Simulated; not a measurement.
# Zr2In2, r2SCAN with spin-orbit coupling: a self-consistent calculation at fixed positions

Program: an electronic-structure code (development build), plane waves with its own PAW datasets. The cell is a known structure type with other elements put in, at an estimated volume. It was generated, and needn't be a real material.

## Input

Lengths are in Å, energies in eV and positions fractional. Keys for the starting density, mixing and convergence are left out.

```yaml
crystal:
  lattice:
    - [3.66204, 0.0, 0.0]
    - [0.0, 3.66204, 0.0]
    - [0.0, 0.0, 6.509146]
  atoms:
    - { symbol: Zr, position: [0.0, 0.5, 0.19] }
    - { symbol: Zr, position: [0.5, 0.0, 0.81] }
    - { symbol: In, position: [0.0, 0.5, 0.69] }
    - { symbol: In, position: [0.5, 0.0, 0.31] }
kpoints:
  mp_grid: { grid: [5, 5, 3], shift: [0.0, 0.0, 0.0] }
magnetization:
  noncollinear: true
  spin_orbit: true
scf:
  occupations: { method: methfessel_paxton, width: 0.067 }
hamiltonian:
  pseudopotentials: { kind: paw_fr }
  xc: r2scan
basis:
  ecutwfc: 500
```

## Result

- Free energy: -19582.3717 eV per cell, -4895.5929 eV per atom (its zero depends on the PAW datasets)
- Energy extrapolated to zero smearing: -19582.3711 eV per cell
- Valence electrons: 50
- k-points at the start of the run: 12
- Spin: spinor wavefunctions, with every site's spin moment under 0.01 μB

Electrons near each atom are the smooth valence density's integral over a sphere (radii in Å: Zr 1.40, In 1.40). The spheres may overlap, only waves up to 11 Å⁻¹ are summed, and the values aren't ionic charges.

| Atom | Electrons |
|---|---|
| Zr 1 | 10.11 |
| Zr 2 | 10.11 |
| In 3 | 11.86 |
| In 4 | 11.86 |

Long-wave Fourier components of the smooth valence density, as its integral over the cell times exp(-iG·r), in electrons:

| h k l | d, Å | Re | Im |
|---|---|---|---|
| 0 0 1 | 6.509 | -0.88 | 0.00 |
| 0 0 2 | 3.255 | -21.4 | 0.00 |
| 0 1 1 | 3.192 | 0.00 | -3.16 |
| 0 1 -1 | 3.192 | 0.00 | 3.16 |
| 1 0 1 | 3.192 | 0.00 | 3.16 |
| 1 0 -1 | 3.192 | 0.00 | -3.16 |
| 1 1 0 | 2.590 | -22.4 | 0.00 |
| 1 -1 0 | 2.590 | -22.4 | 0.00 |
| 0 1 2 | 2.433 | 0.00 | 14.5 |
| 0 1 -2 | 2.433 | 0.00 | -14.5 |
| 1 0 2 | 2.433 | 0.00 | -14.5 |
| 1 0 -2 | 2.433 | 0.00 | 14.5 |
| 1 1 1 | 2.406 | 1.19 | 0.00 |
| 1 1 -1 | 2.406 | 1.19 | 0.00 |

A later search on this cell and these settings reached a lower state, so the state above isn't the ground state.
